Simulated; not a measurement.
# PdMn3N, PBE: a self-consistent calculation at fixed positions

Program: an electronic-structure code (development build), plane waves with its own PAW datasets. The cell matches entry 1009045 of the Crystallography Open Database, at 1.003 times its volume per atom.

## Input

Lengths are in Å, energies in eV and positions fractional. Keys for the starting density, mixing and convergence are left out.

```yaml
crystal:
  lattice:
    - [3.982901, 0.0, 0.0]
    - [0.0, 3.982901, 0.0]
    - [0.0, 0.0, 3.982901]
  atoms:
    - { symbol: Pd, position: [0.0, 0.0, 0.0] }
    - { symbol: Mn, position: [0.0, 0.5, 0.5] }
    - { symbol: Mn, position: [0.5, 0.0, 0.5] }
    - { symbol: Mn, position: [0.5, 0.5, 0.0] }
    - { symbol: "N", position: [0.5, 0.5, 0.5] }
kpoints:
  mp_grid: { grid: [5, 5, 5], shift: [0.5, 0.5, 0.5] }
magnetization:
  spin_polarized: false
scf:
  occupations: { method: fermi_dirac }
  lower_state_search: "off"
hamiltonian:
  pseudopotentials: { kind: paw }
  xc: pbe
basis:
  ecutwfc: 420
```

## Result

- Free energy: -19052.9140 eV per cell, -3810.5828 eV per atom (its zero depends on the PAW datasets)
- Energy extrapolated to zero smearing: -19052.7604 eV per cell
- Valence electrons: 68
- k-points at the start of the run: 10
- Spin: not polarised

Electrons near each atom are the smooth valence density's integral over a sphere (radii in Å: Pd 1.40, Mn 1.40, N 1.02). The spheres may overlap, only waves up to 11 Å⁻¹ are summed, and the values aren't ionic charges.

| Atom | Electrons |
|---|---|
| Pd 1 | 17.26 |
| Mn 2 | 14.72 |
| Mn 3 | 14.72 |
| Mn 4 | 14.72 |
| N 5 | 5.04 |

Long-wave Fourier components of the smooth valence density, as its integral over the cell times exp(-iG·r), in electrons:

| h k l | d, Å | Re | Im |
|---|---|---|---|
| 0 0 1 | 3.983 | -1.96 | 0.00 |
| 0 1 0 | 3.983 | -1.96 | 0.00 |
| 1 0 0 | 3.983 | -1.96 | 0.00 |
| 0 1 1 | 2.816 | 4.17 | 0.00 |
| 0 1 -1 | 2.816 | 4.17 | 0.00 |
| 1 0 1 | 2.816 | 4.17 | 0.00 |
| 1 0 -1 | 2.816 | 4.17 | 0.00 |
| 1 1 0 | 2.816 | 4.17 | 0.00 |
| 1 -1 0 | 2.816 | 4.17 | 0.00 |
| 1 1 1 | 2.300 | 31.8 | 0.00 |
| 1 1 -1 | 2.300 | 31.8 | 0.00 |
| 1 -1 1 | 2.300 | 31.8 | 0.00 |
| 1 -1 -1 | 2.300 | 31.8 | 0.00 |
| 0 0 2 | 1.992 | 31.7 | 0.00 |

This state isn't known to be the ground state.
